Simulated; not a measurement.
# O6B2Gd2Ni, BLYP: a self-consistent calculation at fixed positions

Program: an electronic-structure code (development build), plane waves with its own PAW datasets. The cell is a crystal's, with a point defect. It was generated, and needn't be a real material.

## Input

Lengths are in Å, energies in eV and positions fractional. Keys for the starting density, mixing and convergence are left out.

```yaml
crystal:
  lattice:
    - [2.140648, 3.835536, 0.005689]
    - [-2.146892, 3.83914, 0.011545]
    - [-0.012225, 0.020773, 9.115111]
  atoms:
    - { symbol: O, position: [0.118649, 0.156443, 0.254795] }
    - { symbol: O, position: [0.881094, 0.294271, 0.749715] }
    - { symbol: O, position: [0.679391, 0.160109, 0.234782] }
    - { symbol: O, position: [0.848349, 0.85076, 0.73769] }
    - { symbol: O, position: [0.123387, 0.745946, 0.246755] }
    - { symbol: O, position: [0.296192, 0.87274, 0.756935] }
    - { symbol: B, position: [0.314304, 0.3496, 0.253425] }
    - { symbol: B, position: [0.679547, 0.654997, 0.763594] }
    - { symbol: Gd, position: [0.987761, 0.044598, 0.007726] }
    - { symbol: Gd, position: [0.020162, 0.960054, 0.5041] }
    - { symbol: Ni, position: [0.702029, 0.652625, 0.191543] }
kpoints:
  mp_grid: { grid: [5, 5, 2], shift: [0.0, 0.0, 0.5] }
magnetization:
  spin_polarized: false
scf:
  occupations: { method: methfessel_paxton, width: 0.0303 }
  lower_state_search: "off"
hamiltonian:
  pseudopotentials: { kind: paw }
  xc: blyp
total_charge: -1
basis:
  ecutwfc: 420
```

## Result

- Free energy: -28256.6212 eV per cell, -2568.7837 eV per atom (its zero depends on the PAW datasets)
- Energy extrapolated to zero smearing: -28256.6218 eV per cell
- Valence electrons: 97
- k-points at the start of the run: 25
- Spin: not polarised

Electrons near each atom are the smooth valence density's integral over a sphere (radii in Å: O 0.95, B 1.15, Gd 1.40, Ni 1.38). The spheres may overlap, only waves up to 11 Å⁻¹ are summed, and the values aren't ionic charges.

| Atom | Electrons |
|---|---|
| O 1 | 5.85 |
| O 2 | 5.87 |
| O 3 | 5.93 |
| O 4 | 5.81 |
| O 5 | 5.85 |
| O 6 | 5.79 |
| B 7 | 4.69 |
| B 8 | 5.10 |
| Gd 9 | 15.94 |
| Gd 10 | 15.88 |
| Ni 11 | 17.65 |

Long-wave Fourier components of the smooth valence density, as its integral over the cell times exp(-iG·r), in electrons:

| h k l | d, Å | Re | Im |
|---|---|---|---|
| 0 0 1 | 9.115 | 6.74 | -16.5 |
| 0 0 2 | 4.558 | -20.2 | -13.6 |
| 1 1 0 | 3.837 | 22.4 | -14.0 |
| 0 1 0 | 3.746 | 23.9 | 11.4 |
| 1 0 0 | 3.740 | 29.1 | 14.0 |
| 1 1 1 | 3.542 | -4.40 | -2.25 |
| 1 1 -1 | 3.531 | -1.40 | -14.2 |
| 0 1 1 | 3.470 | -0.73 | 5.30 |
| 1 0 -1 | 3.461 | -7.40 | 3.82 |
| 1 0 1 | 3.460 | 3.20 | 11.2 |
| 0 1 -1 | 3.459 | -5.47 | -9.36 |
| 0 0 3 | 3.038 | -13.1 | 4.97 |
| 1 1 2 | 2.942 | 15.4 | 11.8 |
| 1 1 -2 | 2.929 | 25.5 | 4.23 |

This state isn't known to be the ground state.
